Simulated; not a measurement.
# W4Mg4, a composed functional: a self-consistent calculation at fixed positions

Program: an electronic-structure code (development build), plane waves with its own PAW datasets. The cell is strained, with displaced atoms. It was generated, and needn't be a real material.

## Input

Lengths are in Å, energies in eV and positions fractional. Keys for the starting density, mixing and convergence are left out.

```yaml
crystal:
  lattice:
    - [9.102841, 0.032797, 0.011597]
    - [0.019833, 5.516922, -0.005853]
    - [0.033657, -0.004988, 4.827811]
  atoms:
    - { symbol: W, position: [0.012182, 0.179288, 0.232724] }
    - { symbol: W, position: [0.498156, 0.178914, 0.264687] }
    - { symbol: W, position: [0.016583, 0.817017, 0.756772] }
    - { symbol: W, position: [0.504001, 0.805208, 0.764068] }
    - { symbol: Mg, position: [0.252884, 0.677657, 0.214862] }
    - { symbol: Mg, position: [0.750903, 0.677391, 0.25775] }
    - { symbol: Mg, position: [0.256568, 0.298372, 0.754408] }
    - { symbol: Mg, position: [0.736123, 0.323819, 0.742396] }
kpoints:
  mp_grid: { grid: [2, 3, 4], shift: [0.5, 0.0, 0.5] }
magnetization:
  spin_polarized: false
scf:
  occupations: { method: fermi_dirac }
hamiltonian:
  pseudopotentials: { kind: paw }
  xc: { exchange: { slater: 0.59, rpw86: 0.41 }, correlation: lda }
basis:
  ecutwfc: 420
```

## Result

- Free energy: -48860.9431 eV per cell, -6107.6179 eV per atom (its zero depends on the PAW datasets)
- Energy extrapolated to zero smearing: -48860.7724 eV per cell
- Valence electrons: 96
- k-points at the start of the run: 12
- Spin: not polarised

Electrons near each atom are the smooth valence density's integral over a sphere (radii in Å: W 1.40, Mg 1.40). The spheres may overlap, only waves up to 11 Å⁻¹ are summed, and the values aren't ionic charges.

| Atom | Electrons |
|---|---|
| W 1 | 11.82 |
| W 2 | 11.82 |
| W 3 | 11.83 |
| W 4 | 11.82 |
| Mg 5 | 8.73 |
| Mg 6 | 8.70 |
| Mg 7 | 8.72 |
| Mg 8 | 8.71 |

Long-wave Fourier components of the smooth valence density, as its integral over the cell times exp(-iG·r), in electrons:

| h k l | d, Å | Re | Im |
|---|---|---|---|
| 1 0 0 | 9.102 | -1.44 | -2.20 |
| 0 1 0 | 5.517 | 4.26 | 0.10 |
| 0 0 1 | 4.828 | 2.89 | 0.26 |
| 1 1 0 | 4.733 | 0.56 | -1.45 |
| 1 -1 0 | 4.703 | 1.77 | -2.56 |
| 2 0 0 | 4.551 | 7.96 | -4.40 |
| 1 0 1 | 4.280 | 1.69 | -3.83 |
| 1 0 -1 | 4.250 | 1.42 | -1.98 |
| 0 1 -1 | 3.637 | 4.09 | 2.29 |
| 0 1 1 | 3.629 | -4.07 | 2.24 |
| 2 1 0 | 3.523 | 26.2 | -0.50 |
| 2 -1 0 | 3.498 | 25.8 | -1.70 |
| 1 1 1 | 3.384 | 2.16 | 1.01 |
| 1 -1 1 | 3.379 | 0.99 | 3.02 |

This state isn't known to be the ground state.
